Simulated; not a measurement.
# TiCd15S16, PBE: a self-consistent calculation at fixed positions

Program: an electronic-structure code (development build), plane waves with its own PAW datasets. The cell is a crystal's, with a point defect. It was generated, and needn't be a real material.

## Input

Lengths are in Å, energies in eV and positions fractional. Keys for the starting density, mixing and convergence are left out.

```yaml
crystal:
  lattice:
    - [-5.81139766, 5.81139766, 5.81139766]
    - [5.81139766, -5.81139766, 5.81139766]
    - [5.81139766, 5.81139766, -5.81139766]
  atoms:
    - { symbol: Ti, position: [0.0, 0.0, 0.0], spin: 2.0 }
    - { symbol: Cd, position: [0.0, 0.25, 0.75] }
    - { symbol: Cd, position: [0.0, 0.5, 0.5] }
    - { symbol: Cd, position: [0.0, 0.75, 0.25] }
    - { symbol: Cd, position: [0.25, 0.0, 0.75] }
    - { symbol: Cd, position: [0.25, 0.25, 0.5] }
    - { symbol: Cd, position: [0.25, 0.5, 0.25] }
    - { symbol: Cd, position: [0.25, 0.75, 0.0] }
    - { symbol: Cd, position: [0.5, 0.0, 0.5] }
    - { symbol: Cd, position: [0.5, 0.25, 0.25] }
    - { symbol: Cd, position: [0.5, 0.5, 0.0] }
    - { symbol: Cd, position: [0.5, 0.75, 0.75] }
    - { symbol: Cd, position: [0.75, 0.0, 0.25] }
    - { symbol: Cd, position: [0.75, 0.25, 0.0] }
    - { symbol: Cd, position: [0.75, 0.5, 0.75] }
    - { symbol: Cd, position: [0.75, 0.75, 0.5] }
    - { symbol: S, position: [0.25, 0.25, 0.25] }
    - { symbol: S, position: [0.25, 0.5, 0.0] }
    - { symbol: S, position: [0.25, 0.75, 0.75] }
    - { symbol: S, position: [0.25, 0.0, 0.5] }
    - { symbol: S, position: [0.5, 0.25, 0.0] }
    - { symbol: S, position: [0.5, 0.5, 0.75] }
    - { symbol: S, position: [0.5, 0.75, 0.5] }
    - { symbol: S, position: [0.5, 0.0, 0.25] }
    - { symbol: S, position: [0.75, 0.25, 0.75] }
    - { symbol: S, position: [0.75, 0.5, 0.5] }
    - { symbol: S, position: [0.75, 0.75, 0.25] }
    - { symbol: S, position: [0.75, 0.0, 0.0] }
    - { symbol: S, position: [0.0, 0.25, 0.5] }
    - { symbol: S, position: [0.0, 0.5, 0.25] }
    - { symbol: S, position: [0.0, 0.75, 0.0] }
    - { symbol: S, position: [0.0, 0.0, 0.75] }
kpoints:
  mp_grid: { grid: [3, 3, 3], shift: [0.0, 0.0, 0.0] }
magnetization:
  spin_polarized: true
scf:
  occupations: { method: fermi_dirac }
hamiltonian:
  pseudopotentials: { kind: paw }
  xc: pbe
basis:
  ecutwfc: 420
```

## Result

- Free energy: -140770.0663 eV per cell, -4399.0646 eV per atom (its zero depends on the PAW datasets)
- Energy extrapolated to zero smearing: -140770.0157 eV per cell
- Valence electrons: 408
- k-points at the start of the run: 4
- Spin: collinear

Electrons near each atom are the smooth valence density's integral over a sphere (radii in Å: Ti 1.40, Cd 1.40, S 1.32). The spheres may overlap, only waves up to 11 Å⁻¹ are summed, and the values aren't ionic charges. The spin moments are the program's own, from other spheres that don't overlap.

| Atom | Electrons | Spin moment, μB |
|---|---|---|
| Ti 1 | 10.74 | 1.31 |
| Cd 2 | 18.80 | 0.00 |
| Cd 3 | 18.80 | 0.00 |
| Cd 4 | 18.80 | 0.00 |
| Cd 5 | 18.80 | 0.00 |
| Cd 6 | 18.80 | 0.00 |
| Cd 7 | 18.80 | 0.00 |
| Cd 8 | 18.80 | 0.00 |
| Cd 9 | 18.80 | 0.00 |
| Cd 10 | 18.80 | 0.00 |
| Cd 11 | 18.80 | 0.00 |
| Cd 12 | 18.80 | 0.00 |
| Cd 13 | 18.80 | 0.00 |
| Cd 14 | 18.80 | 0.00 |
| Cd 15 | 18.80 | 0.00 |
| Cd 16 | 18.80 | 0.00 |
| S 17 | 5.41 | -0.01 |
| S 18 | 5.40 | 0.00 |
| S 19 | 5.40 | 0.00 |
| S 20 | 5.40 | 0.00 |
| S 21 | 5.40 | 0.00 |
| S 22 | 5.40 | 0.00 |
| S 23 | 5.40 | 0.00 |
| S 24 | 5.40 | 0.00 |
| S 25 | 5.40 | 0.00 |
| S 26 | 5.40 | 0.00 |
| S 27 | 5.40 | 0.00 |
| S 28 | 5.41 | -0.01 |
| S 29 | 5.40 | 0.00 |
| S 30 | 5.40 | 0.00 |
| S 31 | 5.41 | -0.01 |
| S 32 | 5.41 | -0.01 |

Long-wave Fourier components of the smooth valence density, as its integral over the cell times exp(-iG·r), in electrons:

| h k l | d, Å | Re | Im |
|---|---|---|---|
| 1 0 -1 | 8.219 | -7.76 | 0.00 |
| 1 -1 0 | 8.219 | -7.76 | 0.00 |
| 0 0 1 | 8.219 | -7.76 | 0.00 |
| 0 1 0 | 8.219 | -7.76 | 0.00 |
| 0 1 -1 | 8.219 | -7.76 | 0.00 |
| 1 0 0 | 8.219 | -7.76 | 0.00 |
| 1 -1 -1 | 5.811 | -7.48 | 0.00 |
| 1 1 -1 | 5.811 | -7.48 | 0.00 |
| 1 -1 1 | 5.811 | -7.48 | 0.00 |
| 1 1 -2 | 4.745 | -7.23 | 0.00 |
| 2 0 -1 | 4.745 | -7.23 | 0.00 |
| 2 -1 0 | 4.745 | -7.23 | 0.00 |
| 2 -1 -1 | 4.745 | -7.23 | 0.00 |
| 0 1 1 | 4.745 | -7.23 | 0.00 |

This state isn't known to be the ground state.
